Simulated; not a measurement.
# Au2Br6Cs2, PBE0: a self-consistent calculation at fixed positions

Program: an electronic-structure code (development build), plane waves with its own PAW datasets. The cell matches entry 2206091 of the Crystallography Open Database, at 0.993 times its volume per atom.

## Input

Lengths are in Å, energies in eV and positions fractional. Keys for the starting density, mixing and convergence are left out.

```yaml
crystal:
  lattice:
    - [0.0, 7.740454, 0.0]
    - [7.740454, 0.0, 0.0]
    - [3.870227, 3.870227, -5.64029]
  atoms:
    - { symbol: Au, position: [0.0, 0.0, 0.0] }
    - { symbol: Au, position: [0.5, 0.5, 0.0] }
    - { symbol: Br, position: [0.222, 0.222, 0.0] }
    - { symbol: Br, position: [0.222, 0.778, 0.0] }
    - { symbol: Br, position: [0.778, 0.778, 0.0] }
    - { symbol: Br, position: [0.778, 0.222, 0.0] }
    - { symbol: Br, position: [0.7122, 0.7122, 0.5756] }
    - { symbol: Br, position: [0.2878, 0.2878, 0.4244] }
    - { symbol: Cs, position: [0.75, 0.25, 0.5] }
    - { symbol: Cs, position: [0.25, 0.75, 0.5] }
kpoints:
  mp_grid: { grid: [2, 2, 2], shift: [0, 0, 0] }
magnetization:
  spin_polarized: false
scf:
  occupations: { method: fermi_dirac }
hamiltonian:
  pseudopotentials: { kind: paw }
  xc: pbe0
basis:
  ecutwfc: 420
```

## Result

The hybrid ran on the mesh above. Its free energy and density were then corrected to a 3×3×3 mesh, by adding the change that a PBE run showed between the two meshes.

- Free energy: -54367.1411 eV per cell, -5436.7141 eV per atom (its zero depends on the PAW datasets)
- Valence electrons: 98
- k-points at the start of the run: 4
- Spin: not polarised

Electrons near each atom are the smooth valence density's integral over a sphere (radii in Å: Au 1.40, Br 1.40, Cs 1.40). The spheres may overlap, only waves up to 11 Å⁻¹ are summed, and the values aren't ionic charges.

| Atom | Electrons |
|---|---|
| Au 1 | 17.99 |
| Au 2 | 17.90 |
| Br 3 | 6.13 |
| Br 4 | 6.13 |
| Br 5 | 6.13 |
| Br 6 | 6.13 |
| Br 7 | 6.18 |
| Br 8 | 6.18 |
| Cs 9 | 6.67 |
| Cs 10 | 6.67 |

Long-wave Fourier components of the smooth valence density, as its integral over the cell times exp(-iG·r), in electrons:

| h k l | d, Å | Re | Im |
|---|---|---|---|
| 0 1 0 | 6.382 | 1.23 | 0.00 |
| 0 1 1 | 6.382 | 1.23 | 0.00 |
| 1 0 0 | 6.382 | 1.23 | 0.00 |
| 1 0 1 | 6.382 | 1.23 | 0.00 |
| 0 0 1 | 5.640 | 32.1 | 0.00 |
| 1 1 1 | 5.473 | 31.5 | 0.00 |
| 1 -1 0 | 5.473 | 31.5 | 0.00 |
| 1 1 0 | 3.928 | 30.2 | 0.00 |
| 1 1 2 | 3.928 | 30.2 | 0.00 |
| 1 -1 1 | 3.928 | 30.2 | 0.00 |
| 1 -1 -1 | 3.928 | 30.2 | 0.00 |
| 0 2 1 | 3.870 | 29.6 | 0.00 |
| 2 0 1 | 3.870 | 29.6 | 0.00 |
| 0 1 2 | 3.382 | 6.92 | 0.00 |

This state isn't known to be the ground state.
